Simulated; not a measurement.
# Br8Si2Hg4, PBE: a self-consistent calculation at fixed positions

Program: an electronic-structure code (development build), plane waves with its own PAW datasets. The cell is a known structure type with other elements put in, then strained and with its atoms displaced. It was generated, and needn't be a real material.

## Input

Lengths are in Å, energies in eV and positions fractional. Keys for the starting density, mixing and convergence are left out.

```yaml
crystal:
  lattice:
    - [-3.962556, 6.419977, -0.00534]
    - [4.123568, 0.094548, 7.330153]
    - [4.174873, 6.552284, 0.057733]
  atoms:
    - { symbol: Br, position: [0.319298, 0.102904, 0.153806] }
    - { symbol: Br, position: [0.787832, 0.10056, 0.243326] }
    - { symbol: Br, position: [0.227845, 0.407496, 0.774941] }
    - { symbol: Br, position: [0.181037, 0.409446, 0.281761] }
    - { symbol: Br, position: [0.690701, 0.917436, 0.858469] }
    - { symbol: Br, position: [0.202031, 0.920467, 0.751369] }
    - { symbol: Br, position: [0.768975, 0.589958, 0.214555] }
    - { symbol: Br, position: [0.810713, 0.57932, 0.742183] }
    - { symbol: Si, position: [0.108535, 0.245772, 0.130487] }
    - { symbol: Si, position: [0.884539, 0.762676, 0.864778] }
    - { symbol: Hg, position: [0.435681, 0.250899, 0.456574] }
    - { symbol: Hg, position: [0.796522, 0.246942, 0.790363] }
    - { symbol: Hg, position: [0.52689, 0.748067, 0.563803] }
    - { symbol: Hg, position: [0.226464, 0.775853, 0.165817] }
kpoints:
  mp_grid: { grid: [3, 3, 3], shift: [0.5, 0.0, 0.5] }
magnetization:
  spin_polarized: false
scf:
  occupations: { method: fermi_dirac }
  lower_state_search: "off"
hamiltonian:
  pseudopotentials: { kind: paw }
  xc: pbe
basis:
  ecutwfc: 420
```

## Result

- Free energy: -78788.6648 eV per cell, -5627.7618 eV per atom (its zero depends on the PAW datasets)
- Energy extrapolated to zero smearing: -78788.6516 eV per cell
- Valence electrons: 144
- k-points at the start of the run: 14
- Spin: not polarised

Electrons near each atom are the smooth valence density's integral over a sphere (radii in Å: Br 1.40, Si 1.40, Hg 1.40). The spheres may overlap, only waves up to 11 Å⁻¹ are summed, and the values aren't ionic charges.

| Atom | Electrons |
|---|---|
| Br 1 | 6.22 |
| Br 2 | 6.31 |
| Br 3 | 6.18 |
| Br 4 | 6.22 |
| Br 5 | 6.31 |
| Br 6 | 6.38 |
| Br 7 | 6.17 |
| Br 8 | 6.28 |
| Si 9 | 4.07 |
| Si 10 | 4.26 |
| Hg 11 | 18.70 |
| Hg 12 | 18.71 |
| Hg 13 | 18.65 |
| Hg 14 | 18.67 |

Long-wave Fourier components of the smooth valence density, as its integral over the cell times exp(-iG·r), in electrons:

| h k l | d, Å | Re | Im |
|---|---|---|---|
| 0 1 0 | 7.298 | 2.90 | -1.93 |
| 1 0 1 | 6.483 | 0.41 | 1.97 |
| 0 1 1 | 6.349 | 13.0 | 3.62 |
| 0 0 1 | 6.265 | -8.39 | 3.94 |
| 1 -1 0 | 6.178 | -14.5 | 1.06 |
| 1 0 0 | 6.137 | -17.2 | -4.04 |
| 1 1 1 | 4.865 | 26.6 | 1.52 |
| 1 -1 1 | 4.829 | -31.9 | -3.59 |
| 1 -1 -1 | 4.067 | -2.19 | -0.41 |
| 0 2 1 | 4.026 | 8.17 | -0.33 |
| 1 -2 0 | 3.971 | 1.88 | 2.03 |
| 0 1 -1 | 3.962 | -1.65 | 6.25 |
| 1 1 0 | 3.939 | 6.50 | -5.34 |
| 1 1 2 | 3.753 | -44.4 | -2.13 |

This state isn't known to be the ground state.
